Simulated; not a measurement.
# Dy2LiBeF6, PBE: a self-consistent calculation at fixed positions

Program: an electronic-structure code (development build), plane waves with its own PAW datasets. The cell is a known structure type with other elements put in, at an estimated volume. It was generated, and needn't be a real material.

## Input

Lengths are in Å, energies in eV and positions fractional. Keys for the starting density, mixing and convergence are left out.

```yaml
crystal:
  lattice:
    - [0.0, 3.7170307, 3.7170307]
    - [3.7170307, 0.0, 3.7170307]
    - [3.7170307, 3.7170307, 0.0]
  atoms:
    - { symbol: Dy, position: [0.25, 0.25, 0.25] }
    - { symbol: Dy, position: [0.75, 0.75, 0.75] }
    - { symbol: Li, position: [0.5, 0.5, 0.5] }
    - { symbol: Be, position: [0.0, 0.0, 0.0] }
    - { symbol: F, position: [0.7689, 0.2311, 0.2311] }
    - { symbol: F, position: [0.2311, 0.7689, 0.2311] }
    - { symbol: F, position: [0.2311, 0.7689, 0.7689] }
    - { symbol: F, position: [0.7689, 0.2311, 0.7689] }
    - { symbol: F, position: [0.2311, 0.2311, 0.7689] }
    - { symbol: F, position: [0.7689, 0.7689, 0.2311] }
kpoints:
  mp_grid: { grid: [4, 4, 4], shift: [0.0, 0.0, 0.0] }
magnetization:
  spin_polarized: true
scf:
  occupations: { method: fermi_dirac }
hamiltonian:
  pseudopotentials: { kind: paw }
  xc: pbe
basis:
  ecutwfc: 420
```

## Result

- Free energy: -26369.4307 eV per cell, -2636.9431 eV per atom (its zero depends on the PAW datasets)
- Energy extrapolated to zero smearing: -26369.3774 eV per cell
- Valence electrons: 87
- k-points at the start of the run: 36 (the crystal's symmetry wasn't imposed)
- Spin: collinear
- Total spin moment of the cell: about 0.0 μB

Electrons near each atom are the smooth valence density's integral over a sphere (radii in Å: Dy 1.40, Li 1.40, Be 1.31, F 0.96). The spheres may overlap, only waves up to 11 Å⁻¹ are summed, and the values aren't ionic charges. The spin moments are the program's own, from other spheres that don't overlap.

| Atom | Electrons | Spin moment, μB |
|---|---|---|
| Dy 1 | 18.02 | -4.11 |
| Dy 2 | 18.02 | 4.11 |
| Li 3 | 3.72 | 0.00 |
| Be 4 | 4.39 | 0.00 |
| F 5 | 6.77 | 0.00 |
| F 6 | 6.77 | 0.00 |
| F 7 | 6.77 | 0.00 |
| F 8 | 6.77 | 0.00 |
| F 9 | 6.77 | 0.00 |
| F 10 | 6.77 | 0.00 |

Long-wave Fourier components of the smooth valence density, as its integral over the cell times exp(-iG·r), in electrons:

| h k l | d, Å | Re | Im |
|---|---|---|---|
| 0 0 1 | 4.292 | 3.16 | 0.00 |
| 0 1 0 | 4.292 | 3.16 | 0.00 |
| 1 0 0 | 4.292 | 3.16 | 0.00 |
| 1 1 1 | 4.292 | 3.16 | 0.00 |
| 0 1 1 | 3.717 | -14.1 | 0.00 |
| 1 0 1 | 3.717 | -14.1 | 0.00 |
| 1 1 0 | 3.717 | -14.1 | 0.00 |
| 0 1 -1 | 2.628 | 15.6 | 0.00 |
| 1 0 -1 | 2.628 | 15.7 | 0.00 |
| 1 1 2 | 2.628 | 15.6 | 0.00 |
| 1 2 1 | 2.628 | 15.6 | 0.00 |
| 1 -1 0 | 2.628 | 15.7 | 0.00 |
| 2 1 1 | 2.628 | 15.7 | 0.00 |
| 0 1 2 | 2.241 | -2.45 | 0.00 |

This state isn't known to be the ground state. An open f shell has many self-consistent states, and a run often ends in a higher one.
